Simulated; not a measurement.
# Si4Cu4Lu4, r2SCAN: a self-consistent calculation at fixed positions

Program: an electronic-structure code (development build), plane waves with its own PAW datasets. The cell is strained, with displaced atoms. It was generated, and needn't be a real material.

## Input

Lengths are in Å, energies in eV and positions fractional. Keys for the starting density, mixing and convergence are left out.

```yaml
crystal:
  lattice:
    - [6.363924, 3.698247, -0.043222]
    - [-2.106767, 3.673061, -0.0186]
    - [2.107593, 3.636928, 7.091984]
  atoms:
    - { symbol: Si, position: [0.294342, 0.645393, 0.746881] }
    - { symbol: Si, position: [0.794281, 0.125315, 0.748138] }
    - { symbol: Si, position: [0.198738, 0.864799, 0.256279] }
    - { symbol: Si, position: [0.714902, 0.376405, 0.245785] }
    - { symbol: Cu, position: [0.023551, 0.378381, 0.256223], spin: 1.0 }
    - { symbol: Cu, position: [0.545911, 0.884159, 0.239716], spin: 1.0 }
    - { symbol: Cu, position: [0.452561, 0.125498, 0.749492], spin: 1.0 }
    - { symbol: Cu, position: [0.959852, 0.615666, 0.761459], spin: 1.0 }
    - { symbol: Lu, position: [0.00032, 0.010689, 0.998129] }
    - { symbol: Lu, position: [0.492968, 0.498438, 0.997063] }
    - { symbol: Lu, position: [0.253405, 0.256645, 0.494081] }
    - { symbol: Lu, position: [0.759764, 0.75028, 0.497715] }
kpoints:
  mp_grid: { grid: [3, 5, 3], shift: [0.0, 0.0, 0.5] }
magnetization:
  spin_polarized: true
scf:
  occupations: { method: gaussian, width: 0.2479 }
hamiltonian:
  pseudopotentials: { kind: paw }
  xc: r2scan
basis:
  ecutwfc: 500
```

## Result

- Free energy: -88063.7019 eV per cell, -7338.6418 eV per atom (its zero depends on the PAW datasets)
- Energy extrapolated to zero smearing: -88063.6551 eV per cell
- Valence electrons: 192
- k-points at the start of the run: 23
- Spin: collinear, with every site's spin moment under 0.01 μB

Electrons near each atom are the smooth valence density's integral over a sphere (radii in Å: Si 1.40, Cu 1.40, Lu 1.40). The spheres may overlap, only waves up to 11 Å⁻¹ are summed, and the values aren't ionic charges.

| Atom | Electrons |
|---|---|
| Si 1 | 3.47 |
| Si 2 | 3.40 |
| Si 3 | 3.44 |
| Si 4 | 3.46 |
| Cu 5 | 18.80 |
| Cu 6 | 18.70 |
| Cu 7 | 18.75 |
| Cu 8 | 18.74 |
| Lu 9 | 22.83 |
| Lu 10 | 22.81 |
| Lu 11 | 22.82 |
| Lu 12 | 22.82 |

Long-wave Fourier components of the smooth valence density, as the integral over the cell of the density times exp(-iG·r), in electrons:

| h k l | d, Å | Re | Im |
|---|---|---|---|
| 0 0 1 | 7.122 | 1.57 | -0.48 |
| 1 0 0 | 6.571 | 2.01 | 0.66 |
| 1 0 1 | 6.508 | 1.40 | -0.88 |
| 0 1 0 | 4.068 | -1.03 | -2.38 |
| 0 1 1 | 4.049 | 0.82 | -0.57 |
| 1 0 -1 | 4.012 | -3.84 | 0.64 |
| 1 0 2 | 3.969 | 1.36 | 3.04 |
| 2 0 1 | 3.680 | 43.8 | -1.29 |
| 1 1 1 | 3.679 | 40.9 | -1.47 |
| 1 -1 0 | 3.661 | 38.0 | -0.09 |
| 0 0 2 | 3.561 | 6.21 | 4.38 |
| 1 1 0 | 3.287 | -47.9 | 0.74 |
| 2 0 0 | 3.285 | 48.4 | 7.73 |
| 1 -1 1 | 3.259 | 45.3 | 3.27 |

This state isn't known to be the ground state.
